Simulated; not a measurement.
# Ga6, r2SCAN: a self-consistent calculation at fixed positions

Program: an electronic-structure code (development build), plane waves with its own PAW datasets. The system is an isolated atom, molecule or cluster in a periodic box.

## Input

Lengths are in Å, energies in eV and positions fractional. Keys for the starting density, mixing and convergence are left out.

```yaml
crystal:
  lattice:
    - [15.108139, 0.0, 0.0]
    - [0.0, 14.576942, 0.0]
    - [0.0, 0.0, 13.722037]
  atoms:
    - { symbol: Ga, position: [0.481384117, 0.457821099, 0.511288615] }
    - { symbol: Ga, position: [0.364753854, 0.378045826, 0.401598688] }
    - { symbol: Ga, position: [0.421120911, 0.621954174, 0.547945044] }
    - { symbol: Ga, position: [0.635246146, 0.458690005, 0.444111653] }
    - { symbol: Ga, position: [0.58393769, 0.620074203, 0.475568744] }
    - { symbol: Ga, position: [0.627520245, 0.378830921, 0.598401312] }
kpoints:
  mp_grid: { grid: [1, 1, 1], shift: [0.0, 0.0, 0.0] }
magnetization:
  spin_polarized: false
scf:
  occupations: { method: fermi_dirac, width: 0.0481 }
  lower_state_search: "off"
hamiltonian:
  pseudopotentials: { kind: paw }
  xc: r2scan
basis:
  ecutwfc: 500
```

## Result

- Free energy: -22734.0093 eV per cell, -3789.0016 eV per atom (its zero depends on the PAW datasets)
- Energy extrapolated to zero smearing: -22733.9974 eV per cell
- Valence electrons: 78
- k-points at the start of the run: 1
- Spin: not polarised

Electrons near each atom are the smooth valence density's integral over a sphere (radii in Å: Ga 1.40). The spheres may overlap, only waves up to 11 Å⁻¹ are summed, and the values aren't ionic charges.

| Atom | Electrons |
|---|---|
| Ga 1 | 12.04 |
| Ga 2 | 11.57 |
| Ga 3 | 11.67 |
| Ga 4 | 11.92 |
| Ga 5 | 11.76 |
| Ga 6 | 11.69 |

Long-wave Fourier components of the smooth valence density, as its integral over the cell times exp(-iG·r), in electrons:

| h k l | d, Å | Re | Im |
|---|---|---|---|
| 1 0 0 | 15.108 | -60.6 | 8.12 |
| 0 1 0 | 14.577 | -61.4 | -6.60 |
| 0 0 1 | 13.722 | -70.0 | -1.61 |
| 1 1 0 | 10.490 | 49.5 | -5.69 |
| 1 -1 0 | 10.490 | 46.6 | -9.77 |
| 1 0 1 | 10.158 | 50.5 | -7.58 |
| 1 0 -1 | 10.158 | 59.6 | -7.73 |
| 0 1 1 | 9.992 | 53.4 | 5.53 |
| 0 1 -1 | 9.992 | 57.6 | 1.59 |
| 1 1 1 | 8.334 | -41.3 | 14.7 |
| 1 1 -1 | 8.334 | -48.9 | -0.64 |
| 1 -1 1 | 8.334 | -41.6 | -1.34 |
| 1 -1 -1 | 8.334 | -43.6 | 16.1 |
| 2 0 0 | 7.554 | 21.0 | -9.69 |

This state isn't known to be the ground state.
